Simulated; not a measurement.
# Ho2Cl2O4H4, PBE: a self-consistent calculation at fixed positions

Program: an electronic-structure code (development build), plane waves with its own PAW datasets. The cell matches entry 4315695 of the Crystallography Open Database, at 0.979 times its volume per atom.

## Input

Lengths are in Å, energies in eV and positions fractional. Keys for the starting density, mixing and convergence are left out.

```yaml
crystal:
  lattice:
    - [6.170439, 0.0, 0.0]
    - [0.0, 3.597354, 0.0]
    - [-1.926547, 0.0, 6.281456]
  atoms:
    - { symbol: Ho, position: [0.28667, 0.25, 0.11399] }
    - { symbol: Ho, position: [0.71333, 0.75, 0.88601] }
    - { symbol: Cl, position: [0.233, 0.75, 0.4283] }
    - { symbol: Cl, position: [0.767, 0.25, 0.5717] }
    - { symbol: O, position: [0.1046, 0.75, 0.9101] }
    - { symbol: O, position: [0.8954, 0.25, 0.0899] }
    - { symbol: H, position: [0.1276, 0.75, 0.7698] }
    - { symbol: H, position: [0.8724, 0.25, 0.2302] }
    - { symbol: O, position: [0.5498, 0.75, 0.163] }
    - { symbol: O, position: [0.4502, 0.25, 0.837] }
    - { symbol: H, position: [0.6611, 0.75, 0.303] }
    - { symbol: H, position: [0.3389, 0.25, 0.697] }
kpoints:
  mp_grid: { grid: [3, 5, 3], shift: [0.0, 0.5, 0.0] }
magnetization:
  spin_polarized: false
scf:
  occupations: { method: fermi_dirac, width: 0.141 }
  lower_state_search: "off"
hamiltonian:
  pseudopotentials: { kind: paw }
  xc: pbe
basis:
  ecutwfc: 420
```

## Result

- Free energy: -27139.0563 eV per cell, -2261.5880 eV per atom (its zero depends on the PAW datasets)
- Energy extrapolated to zero smearing: -27137.9542 eV per cell
- Valence electrons: 84
- k-points at the start of the run: 15
- Spin: not polarised

Electrons near each atom are the smooth valence density's integral over a sphere (radii in Å: Ho 1.40, Cl 1.28, O 0.95, H 0.66). The spheres may overlap, only waves up to 11 Å⁻¹ are summed, and the values aren't ionic charges.

| Atom | Electrons |
|---|---|
| Ho 1 | 18.90 |
| Ho 2 | 18.90 |
| Cl 3 | 6.25 |
| Cl 4 | 6.25 |
| O 5 | 5.88 |
| O 6 | 5.88 |
| H 7 | 1.04 |
| H 8 | 1.04 |
| O 9 | 5.87 |
| O 10 | 5.87 |
| H 11 | 1.04 |
| H 12 | 1.04 |

Long-wave Fourier components of the smooth valence density, as its integral over the cell times exp(-iG·r), in electrons:

| h k l | d, Å | Re | Im |
|---|---|---|---|
| 0 0 1 | 6.282 | 32.1 | 0.00 |
| 1 0 0 | 5.899 | -8.56 | 0.00 |
| 1 0 -1 | 5.113 | 13.6 | 0.00 |
| 1 0 1 | 3.782 | -20.0 | 0.00 |
| 1 0 -2 | 3.187 | 20.2 | 0.00 |
| 0 0 2 | 3.141 | 6.40 | 0.00 |
| 0 1 1 | 3.122 | -12.0 | 0.00 |
| 0 1 -1 | 3.122 | 12.0 | 0.00 |
| 1 1 0 | 3.071 | -16.7 | 0.00 |
| 1 -1 0 | 3.071 | 16.7 | 0.00 |
| 2 0 -1 | 3.034 | -13.7 | 0.00 |
| 2 0 0 | 2.950 | -21.5 | 0.00 |
| 1 1 -1 | 2.942 | -14.2 | 0.00 |
| 1 -1 -1 | 2.942 | 14.2 | 0.00 |

This state isn't known to be the ground state.
